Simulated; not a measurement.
# SrTl2, r2SCAN: a self-consistent calculation at fixed positions

Program: an electronic-structure code (development build), plane waves with its own PAW datasets. The cell is a crystal's, with a point defect. It was generated, and needn't be a real material.

## Input

Lengths are in Å, energies in eV and positions fractional. Keys for the starting density, mixing and convergence are left out.

```yaml
crystal:
  lattice:
    - [8.03755, 0.11442, 0.001131]
    - [0.05721, 4.001365, 0.020152]
    - [0.000565, 0.020152, 3.973744]
  atoms:
    - { symbol: Sr, position: [0.526264, 0.950117, 0.978642] }
    - { symbol: Tl, position: [0.229686, 0.418609, 0.436873] }
    - { symbol: Tl, position: [0.733519, 0.592408, 0.52769] }
kpoints:
  mp_grid: { grid: [3, 5, 5], shift: [0.0, 0.0, 0.0] }
magnetization:
  spin_polarized: false
scf:
  occupations: { method: fermi_dirac }
  lower_state_search: "off"
hamiltonian:
  pseudopotentials: { kind: paw }
  xc: r2scan
basis:
  ecutwfc: 500
```

## Result

- Free energy: -26471.4734 eV per cell, -8823.8245 eV per atom (its zero depends on the PAW datasets)
- Energy extrapolated to zero smearing: -26471.4259 eV per cell
- Valence electrons: 36
- k-points at the start of the run: 38
- Spin: not polarised

Electrons near each atom are the smooth valence density's integral over a sphere (radii in Å: Sr 1.40, Tl 1.40). The spheres may overlap, only waves up to 11 Å⁻¹ are summed, and the values aren't ionic charges.

| Atom | Electrons |
|---|---|
| Sr 1 | 8.09 |
| Tl 2 | 11.18 |
| Tl 3 | 11.31 |

Long-wave Fourier components of the smooth valence density, as its integral over the cell times exp(-iG·r), in electrons:

| h k l | d, Å | Re | Im |
|---|---|---|---|
| 1 0 0 | 8.035 | -8.20 | 1.47 |
| 2 0 0 | 4.018 | -11.6 | -6.11 |
| 0 1 0 | 4.000 | -9.36 | 2.43 |
| 0 0 1 | 3.974 | -10.9 | -1.06 |
| 1 1 0 | 3.622 | -14.1 | -1.51 |
| 1 0 1 | 3.562 | -10.0 | -0.88 |
| 1 0 -1 | 3.562 | -0.71 | 1.63 |
| 1 -1 0 | 3.541 | 3.45 | 3.75 |
| 2 1 0 | 2.876 | 15.3 | 2.09 |
| 0 1 1 | 2.833 | 12.4 | 2.51 |
| 2 0 1 | 2.825 | 15.8 | 3.32 |
| 2 0 -1 | 2.825 | 16.2 | -0.40 |
| 0 1 -1 | 2.805 | 16.3 | -1.03 |
| 2 -1 0 | 2.795 | 14.0 | 0.41 |

This state isn't known to be the ground state.
